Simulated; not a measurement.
# Ba2FeMoO6, a composed functional +U: a self-consistent calculation at fixed positions

Program: an electronic-structure code (development build), plane waves with its own PAW datasets. The cell is strained, with displaced atoms. It was generated, and needn't be a real material.

## Input

Lengths are in Å, energies in eV and positions fractional. Keys for the starting density, mixing and convergence are left out.

```yaml
crystal:
  lattice:
    - [0.023489, 3.957553, 3.976018]
    - [4.07845, 0.010493, 3.989014]
    - [4.075037, 3.967136, 0.013906]
  atoms:
    - { symbol: Ba, position: [0.244084, 0.269218, 0.199534] }
    - { symbol: Ba, position: [0.788313, 0.757715, 0.704155] }
    - { symbol: Fe, position: [0.519684, 0.519635, 0.502544] }
    - { symbol: Mo, position: [0.004841, 0.011706, 0.99617] }
    - { symbol: O, position: [0.803879, 0.227414, 0.228593] }
    - { symbol: O, position: [0.26713, 0.758965, 0.216295] }
    - { symbol: O, position: [0.210468, 0.763111, 0.797406] }
    - { symbol: O, position: [0.831316, 0.267855, 0.729211] }
    - { symbol: O, position: [0.212808, 0.275631, 0.758744] }
    - { symbol: O, position: [0.735043, 0.759052, 0.22316] }
kpoints:
  mp_grid: { grid: [4, 4, 4], shift: [0.0, 0.5, 0.5] }
magnetization:
  spin_polarized: false
scf:
  occupations: { method: fermi_dirac }
  lower_state_search: "off"
hamiltonian:
  pseudopotentials: { kind: paw }
  xc: { exchange: r2scan, correlation: pbesol }
  hubbard:
    projectors: all-electron-ortho-atomic
    sites:
      - { species: Fe, l: d, u_eff: 5.61 }
      - { species: Mo, l: d, u_eff: 2.11 }
basis:
  ecutwfc: 500
```

## Result

- Free energy: -24836.2322 eV per cell, -2483.6232 eV per atom (its zero depends on the PAW datasets)
- Energy extrapolated to zero smearing: -24836.2322 eV per cell
- Valence electrons: 86
- k-points at the start of the run: 32
- Spin: not polarised

Electrons near each atom are the smooth valence density's integral over a sphere (radii in Å: Ba 1.40, Fe 1.40, Mo 1.40, O 0.95). The spheres may overlap, only waves up to 11 Å⁻¹ are summed, and the values aren't ionic charges.

| Atom | Electrons |
|---|---|
| Ba 1 | 7.47 |
| Ba 2 | 7.45 |
| Fe 3 | 15.68 |
| Mo 4 | 14.30 |
| O 5 | 5.85 |
| O 6 | 5.79 |
| O 7 | 5.86 |
| O 8 | 5.89 |
| O 9 | 5.83 |
| O 10 | 5.81 |

Eigenvalues of the Hubbard occupation matrices (for one spin):

- Fe 3 3d: 0.09 0.14 0.99 0.99 0.99
- Mo 4 4d: 0.38 0.38 0.39 0.41 0.41

Long-wave Fourier components of the smooth valence density, as its integral over the cell times exp(-iG·r), in electrons:

| h k l | d, Å | Re | Im |
|---|---|---|---|
| 1 1 1 | 4.635 | -2.04 | 1.73 |
| 0 1 0 | 4.619 | -3.25 | 1.13 |
| 0 0 1 | 4.614 | 0.90 | 0.40 |
| 1 0 0 | 4.599 | 4.45 | 0.47 |
| 0 1 1 | 4.065 | 22.8 | -3.70 |
| 1 1 0 | 3.975 | 20.7 | -6.79 |
| 1 0 1 | 3.957 | 22.4 | -1.55 |
| 1 2 1 | 2.852 | 13.9 | -7.04 |
| 1 1 2 | 2.842 | 15.0 | 2.42 |
| 1 0 -1 | 2.833 | 14.9 | -9.17 |
| 1 -1 0 | 2.828 | 16.0 | 5.07 |
| 2 1 1 | 2.805 | 16.0 | -4.45 |
| 0 1 -1 | 2.804 | 14.8 | 0.47 |
| 1 2 2 | 2.448 | -5.19 | 3.27 |

This state isn't known to be the ground state.
